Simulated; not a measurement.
# Zn2YGe2, a composed functional: a self-consistent calculation at fixed positions

Program: an electronic-structure code (development build), plane waves with its own PAW datasets. The cell is a known structure type with other elements put in, then strained and with its atoms displaced. It was generated, and needn't be a real material.

## Input

Lengths are in Å, energies in eV and positions fractional. Keys for the starting density, mixing and convergence are left out.

```yaml
crystal:
  lattice:
    - [4.326325, 0.110622, -0.065004]
    - [-2.067361, 3.603462, 0.068096]
    - [-0.109253, 0.069077, 7.165166]
  atoms:
    - { symbol: Zn, position: [0.346071, 0.692339, 0.626725] }
    - { symbol: Zn, position: [0.677733, 0.299884, 0.36322] }
    - { symbol: "Y", position: [0.9396, 0.00066, 0.001448] }
    - { symbol: Ge, position: [0.362573, 0.780366, 0.263779] }
    - { symbol: Ge, position: [0.687079, 0.339306, 0.742261] }
kpoints:
  mp_grid: { grid: [5, 5, 3], shift: [0.0, 0.5, 0.5] }
magnetization:
  spin_polarized: false
scf:
  occupations: { method: fermi_dirac }
  lower_state_search: "off"
hamiltonian:
  pseudopotentials: { kind: paw }
  xc: { exchange: { rpw86: 0.73, slater: 0.27 }, correlation: pbe }
basis:
  ecutwfc: 420
```

## Result

- Free energy: -19034.8083 eV per cell, -3806.9617 eV per atom (its zero depends on the PAW datasets)
- Energy extrapolated to zero smearing: -19034.7758 eV per cell
- Valence electrons: 63
- k-points at the start of the run: 38
- Spin: not polarised

Electrons near each atom are the smooth valence density's integral over a sphere (radii in Å: Zn 1.40, Y 1.40, Ge 1.40). The spheres may overlap, only waves up to 11 Å⁻¹ are summed, and the values aren't ionic charges.

| Atom | Electrons |
|---|---|
| Zn 1 | 11.26 |
| Zn 2 | 11.46 |
| Y 3 | 8.78 |
| Ge 4 | 13.23 |
| Ge 5 | 13.00 |

Long-wave Fourier components of the smooth valence density, as its integral over the cell times exp(-iG·r), in electrons:

| h k l | d, Å | Re | Im |
|---|---|---|---|
| 0 0 1 | 7.162 | -7.48 | -0.52 |
| 1 0 0 | 3.807 | -14.7 | 4.95 |
| 0 1 0 | 3.655 | -3.43 | 1.31 |
| 1 -1 0 | 3.637 | -21.6 | 0.11 |
| 0 0 2 | 3.581 | -16.4 | 0.58 |
| 1 0 -1 | 3.385 | 18.3 | 0.32 |
| 1 0 1 | 3.339 | 6.25 | 4.34 |
| 1 -1 -1 | 3.292 | 10.4 | -3.10 |
| 0 1 1 | 3.283 | 16.1 | -8.35 |
| 0 1 -1 | 3.228 | 3.30 | 6.79 |
| 1 -1 1 | 3.196 | 17.1 | 5.05 |
| 1 0 -2 | 2.630 | 25.2 | -1.12 |
| 1 -1 -2 | 2.599 | 7.44 | 7.21 |
| 1 0 2 | 2.587 | 2.44 | -0.49 |

This state isn't known to be the ground state.
